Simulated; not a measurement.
# Au5Ba, PBE with spin-orbit coupling: a self-consistent calculation at fixed positions

Program: an electronic-structure code (development build), plane waves with its own PAW datasets. The cell is a known structure type with other elements put in, at an estimated volume, with no exact symmetry. It was generated, and needn't be a real material.

## Input

Lengths are in Å, energies in eV and positions fractional. Keys for the starting density, mixing and convergence are left out.

```yaml
crystal:
  lattice:
    - [2.75888554, 4.84583595, 0.04320811]
    - [-2.87784136, 4.91451566, -0.08447077]
    - [0.10191789, -0.01901689, 4.50302021]
  atoms:
    - { symbol: Au, position: [0.326459, 0.303784, 0.996723] }
    - { symbol: Au, position: [0.693929, 0.655216, 0.038693] }
    - { symbol: Ba, position: [0.046586, 0.015615, 0.020956] }
    - { symbol: Au, position: [0.514586, 0.465957, 0.521626] }
    - { symbol: Au, position: [0.487424, 0.995362, 0.551795] }
    - { symbol: Au, position: [0.999809, 0.458322, 0.514594] }
kpoints:
  mp_grid: { grid: [4, 4, 4], shift: [0.5, 0.5, 0.5] }
magnetization:
  noncollinear: true
  spin_orbit: true
scf:
  occupations: { method: fermi_dirac }
hamiltonian:
  pseudopotentials: { kind: paw_fr }
  xc: pbe
basis:
  ecutwfc: 420
```

## Result

- Free energy: -71889.6160 eV per cell, -11981.6027 eV per atom (its zero depends on the PAW datasets)
- Energy extrapolated to zero smearing: -71889.5794 eV per cell
- Valence electrons: 105
- k-points at the start of the run: 32
- Spin: spinor wavefunctions, with every site's spin moment under 0.01 μB

Electrons near each atom are the smooth valence density's integral over a sphere (radii in Å: Au 1.40, Ba 1.40). The spheres may overlap, only waves up to 11 Å⁻¹ are summed, and the values aren't ionic charges.

| Atom | Electrons |
|---|---|
| Au 1 | 18.07 |
| Au 2 | 17.94 |
| Ba 3 | 7.48 |
| Au 4 | 17.90 |
| Au 5 | 18.03 |
| Au 6 | 18.02 |

Long-wave Fourier components of the smooth valence density, as its integral over the cell times exp(-iG·r), in electrons:

| h k l | d, Å | Re | Im |
|---|---|---|---|
| 0 1 0 | 4.929 | -22.5 | -9.40 |
| 1 1 0 | 4.879 | -29.1 | -7.60 |
| 1 0 0 | 4.827 | -22.0 | -0.79 |
| 0 0 1 | 4.500 | -8.64 | 4.15 |
| 0 1 -1 | 3.397 | 2.22 | 1.10 |
| 1 0 1 | 3.350 | 8.82 | -5.29 |
| 1 1 -1 | 3.320 | 1.84 | 3.12 |
| 1 1 1 | 3.295 | -2.84 | -1.54 |
| 0 1 1 | 3.254 | 8.47 | 5.74 |
| 1 0 -1 | 3.236 | 2.39 | 3.08 |
| 1 2 0 | 2.846 | 12.0 | 3.13 |
| 1 -1 0 | 2.816 | 13.3 | -5.81 |
| 2 1 0 | 2.788 | 12.5 | -2.94 |
| 0 2 0 | 2.465 | 17.5 | 5.93 |

This state isn't known to be the ground state.
